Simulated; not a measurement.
# S4Cs2Pd3, a composed functional: a self-consistent calculation at fixed positions

Program: an electronic-structure code (development build), plane waves with its own PAW datasets. The cell is strained, with displaced atoms. It was generated, and needn't be a real material.

## Input

Lengths are in Å, energies in eV and positions fractional. Keys for the starting density, mixing and convergence are left out.

```yaml
crystal:
  lattice:
    - [3.170605, -0.013836, 5.331161]
    - [3.153955, -7.136603, 0.02886]
    - [3.158541, 0.023341, -5.322539]
  atoms:
    - { symbol: S, position: [0.579157, 0.218584, 0.229599] }
    - { symbol: S, position: [0.238468, 0.210794, 0.570343] }
    - { symbol: S, position: [0.442447, 0.796102, 0.777219] }
    - { symbol: S, position: [0.759137, 0.787139, 0.424465] }
    - { symbol: Cs, position: [0.165067, 0.659327, 0.176054] }
    - { symbol: Cs, position: [0.846875, 0.321348, 0.843825] }
    - { symbol: Pd, position: [0.483657, 0.024606, 0.484374] }
    - { symbol: Pd, position: [0.006376, 0.989737, 0.512919] }
    - { symbol: Pd, position: [0.482259, 0.990815, 0.992054] }
kpoints:
  mp_grid: { grid: [2, 2, 2], shift: [0, 0, 0] }
magnetization:
  spin_polarized: false
scf:
  occupations: { method: fermi_dirac }
hamiltonian:
  pseudopotentials: { kind: paw }
  xc: { exchange: pbe, correlation: pbe, exx: { coeff: 0.099 } }
basis:
  ecutwfc: 420
```

## Result

The hybrid ran on the mesh above. Its free energy and density were then corrected to a 4×3×4 mesh, by adding the change that a PBE run showed between the two meshes.

- Free energy: -35881.5787 eV per cell, -3986.8421 eV per atom (its zero depends on the PAW datasets)
- Valence electrons: 96
- k-points at the start of the run: 8
- Spin: not polarised

Electrons near each atom are the smooth valence density's integral over a sphere (radii in Å: S 1.32, Cs 1.40, Pd 1.40). The spheres may overlap, only waves up to 11 Å⁻¹ are summed, and the values aren't ionic charges.

| Atom | Electrons |
|---|---|
| S 1 | 5.40 |
| S 2 | 5.53 |
| S 3 | 5.55 |
| S 4 | 5.40 |
| Cs 5 | 6.69 |
| Cs 6 | 6.69 |
| Pd 7 | 17.56 |
| Pd 8 | 17.47 |
| Pd 9 | 17.62 |

Long-wave Fourier components of the smooth valence density, as the integral over the cell of the density times exp(-iG·r), in electrons:

| h k l | d, Å | Re | Im |
|---|---|---|---|
| 0 1 0 | 7.141 | 47.4 | -1.06 |
| 1 0 -1 | 5.327 | -13.2 | -0.97 |
| 1 1 0 | 5.091 | -16.5 | -1.58 |
| 0 0 1 | 5.090 | -16.1 | -0.05 |
| 1 0 0 | 5.088 | -16.4 | -3.52 |
| 0 1 1 | 5.070 | -15.8 | 3.34 |
| 1 1 -1 | 4.284 | -21.2 | -5.14 |
| 1 -1 -1 | 4.256 | -21.0 | 2.84 |
| 0 1 -1 | 3.592 | -18.1 | 0.35 |
| 1 2 0 | 3.586 | -17.4 | -0.93 |
| 1 -1 0 | 3.583 | -18.2 | -4.58 |
| 0 2 0 | 3.571 | 22.3 | -0.82 |
| 0 2 1 | 3.571 | -18.1 | 4.47 |
| 1 1 1 | 3.165 | 5.98 | -2.26 |

This state isn't known to be the ground state.
